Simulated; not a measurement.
# F2O2KS, PBE: a self-consistent calculation at fixed positions

Program: an electronic-structure code (development build), plane waves with its own PAW datasets. The cell is a known structure type with other elements put in, then strained and with its atoms displaced. It was generated, and needn't be a real material.

## Input

Lengths are in Å, energies in eV and positions fractional. Keys for the starting density, mixing and convergence are left out.

```yaml
crystal:
  lattice:
    - [1.314791, -3.887407, -0.012529]
    - [-0.006364, 2.138671, -3.525811]
    - [5.236738, 3.808426, -0.024304]
  atoms:
    - { symbol: F, position: [0.358074, 0.646598, 0.067785] }
    - { symbol: F, position: [0.654159, 0.360105, 0.934603] }
    - { symbol: O, position: [0.134332, 0.91857, 0.319812] }
    - { symbol: O, position: [0.884211, 0.109534, 0.680872] }
    - { symbol: K, position: [0.448317, 0.456724, 0.527465] }
    - { symbol: S, position: [0.055751, 0.031963, 0.01359] }
kpoints:
  mp_grid: { grid: [5, 5, 3], shift: [0.5, 0.5, 0.0] }
magnetization:
  spin_polarized: false
scf:
  occupations: { method: methfessel_paxton, width: 0.0271 }
  lower_state_search: "off"
hamiltonian:
  pseudopotentials: { kind: paw }
  xc: pbe
basis:
  ecutwfc: 420
```

## Result

- Free energy: -5183.8718 eV per cell, -863.9786 eV per atom (its zero depends on the PAW datasets)
- Energy extrapolated to zero smearing: -5183.8717 eV per cell
- Valence electrons: 41
- k-points at the start of the run: 38
- Spin: not polarised

Electrons near each atom are the smooth valence density's integral over a sphere (radii in Å: F 0.96, O 0.95, K 1.40, S 1.32). The spheres may overlap, only waves up to 11 Å⁻¹ are summed, and the values aren't ionic charges.

| Atom | Electrons |
|---|---|
| F 1 | 6.54 |
| F 2 | 6.55 |
| O 3 | 5.41 |
| O 4 | 5.36 |
| K 5 | 7.96 |
| S 6 | 4.80 |

Long-wave Fourier components of the smooth valence density, as its integral over the cell times exp(-iG·r), in electrons:

| h k l | d, Å | Re | Im |
|---|---|---|---|
| 0 0 1 | 6.064 | 4.48 | 0.85 |
| 0 1 0 | 3.529 | -2.18 | -2.67 |
| 1 0 0 | 3.522 | -3.05 | -2.93 |
| 1 -1 -1 | 3.473 | -2.37 | -1.15 |
| 0 1 1 | 3.344 | 6.78 | -0.22 |
| 1 -1 0 | 3.324 | 6.95 | 0.02 |
| 1 0 -1 | 3.313 | 8.08 | 1.86 |
| 0 0 2 | 3.032 | 8.55 | -2.21 |
| 1 0 1 | 2.834 | -10.5 | 0.78 |
| 0 1 -1 | 2.822 | -10.1 | 2.56 |
| 1 -1 -2 | 2.777 | -10.1 | 1.63 |
| 1 -1 1 | 2.561 | -8.68 | -0.12 |
| 0 1 2 | 2.557 | -8.61 | 0.38 |
| 1 0 -2 | 2.532 | -7.54 | -2.50 |

This state isn't known to be the ground state.
